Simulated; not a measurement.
# B4C2Fe10, LDA: a self-consistent calculation at fixed positions

Program: an electronic-structure code (development build), plane waves with its own PAW datasets. The cell is a known structure type with other elements put in, at an estimated volume. It was generated, and needn't be a real material.

## Input

Lengths are in Å, energies in eV and positions fractional. Keys for the starting density, mixing and convergence are left out.

```yaml
crystal:
  lattice:
    - [0.0, 5.190035, 0.0]
    - [5.190035, 0.0, 0.0]
    - [2.595018, 2.595018, -4.890865]
  atoms:
    - { symbol: B, position: [0.875, 0.375, 0.0] }
    - { symbol: B, position: [0.375, 0.125, 0.0] }
    - { symbol: B, position: [0.125, 0.625, 0.0] }
    - { symbol: B, position: [0.625, 0.875, 0.0] }
    - { symbol: C, position: [0.25, 0.25, 0.5] }
    - { symbol: C, position: [0.75, 0.75, 0.5] }
    - { symbol: Fe, position: [0.0, 0.0, 0.0] }
    - { symbol: Fe, position: [0.5, 0.5, 0.0] }
    - { symbol: Fe, position: [0.809, 0.309, 0.72] }
    - { symbol: Fe, position: [0.309, 0.471, 0.72] }
    - { symbol: Fe, position: [0.471, 0.971, 0.72] }
    - { symbol: Fe, position: [0.971, 0.809, 0.72] }
    - { symbol: Fe, position: [0.691, 0.529, 0.28] }
    - { symbol: Fe, position: [0.191, 0.691, 0.28] }
    - { symbol: Fe, position: [0.029, 0.191, 0.28] }
    - { symbol: Fe, position: [0.529, 0.029, 0.28] }
kpoints:
  mp_grid: { grid: [4, 4, 4], shift: [0.0, 0.0, 0.0] }
magnetization:
  spin_polarized: false
scf:
  occupations: { method: fermi_dirac, width: 0.1378 }
  lower_state_search: "off"
hamiltonian:
  pseudopotentials: { kind: paw }
  xc: lda
basis:
  ecutwfc: 420
```

## Result

- Free energy: -45286.7437 eV per cell, -2830.4215 eV per atom (its zero depends on the PAW datasets)
- Energy extrapolated to zero smearing: -45286.0548 eV per cell
- Valence electrons: 180
- k-points at the start of the run: 13
- Spin: not polarised

Electrons near each atom are the smooth valence density's integral over a sphere (radii in Å: B 1.15, C 1.06, Fe 1.40). The spheres may overlap, only waves up to 11 Å⁻¹ are summed, and the values aren't ionic charges.

| Atom | Electrons |
|---|---|
| B 1 | 3.66 |
| B 2 | 3.66 |
| B 3 | 3.66 |
| B 4 | 3.66 |
| C 5 | 3.65 |
| C 6 | 3.65 |
| Fe 7 | 17.18 |
| Fe 8 | 17.18 |
| Fe 9 | 16.67 |
| Fe 10 | 16.67 |
| Fe 11 | 16.67 |
| Fe 12 | 16.67 |
| Fe 13 | 16.67 |
| Fe 14 | 16.67 |
| Fe 15 | 16.67 |
| Fe 16 | 16.67 |

Long-wave Fourier components of the smooth valence density, as its integral over the cell times exp(-iG·r), in electrons:

| h k l | d, Å | Re | Im |
|---|---|---|---|
| 0 0 1 | 4.891 | 9.67 | 0.00 |
| 1 1 1 | 3.670 | 3.10 | 0.00 |
| 1 -1 0 | 3.670 | 3.10 | 0.00 |
| 1 1 0 | 2.935 | 19.6 | 0.00 |
| 1 1 2 | 2.935 | 19.6 | 0.00 |
| 1 -1 1 | 2.935 | 19.6 | 0.00 |
| 1 -1 -1 | 2.935 | 19.6 | 0.00 |
| 0 2 1 | 2.595 | -19.2 | 0.00 |
| 2 0 1 | 2.595 | -19.2 | 0.00 |
| 0 0 2 | 2.445 | -47.2 | 0.00 |
| 0 2 2 | 2.292 | 23.3 | 0.00 |
| 2 0 2 | 2.292 | 23.3 | 0.00 |
| 0 2 0 | 2.292 | 23.3 | 0.00 |
| 2 0 0 | 2.292 | 23.3 | 0.00 |

This state isn't known to be the ground state.
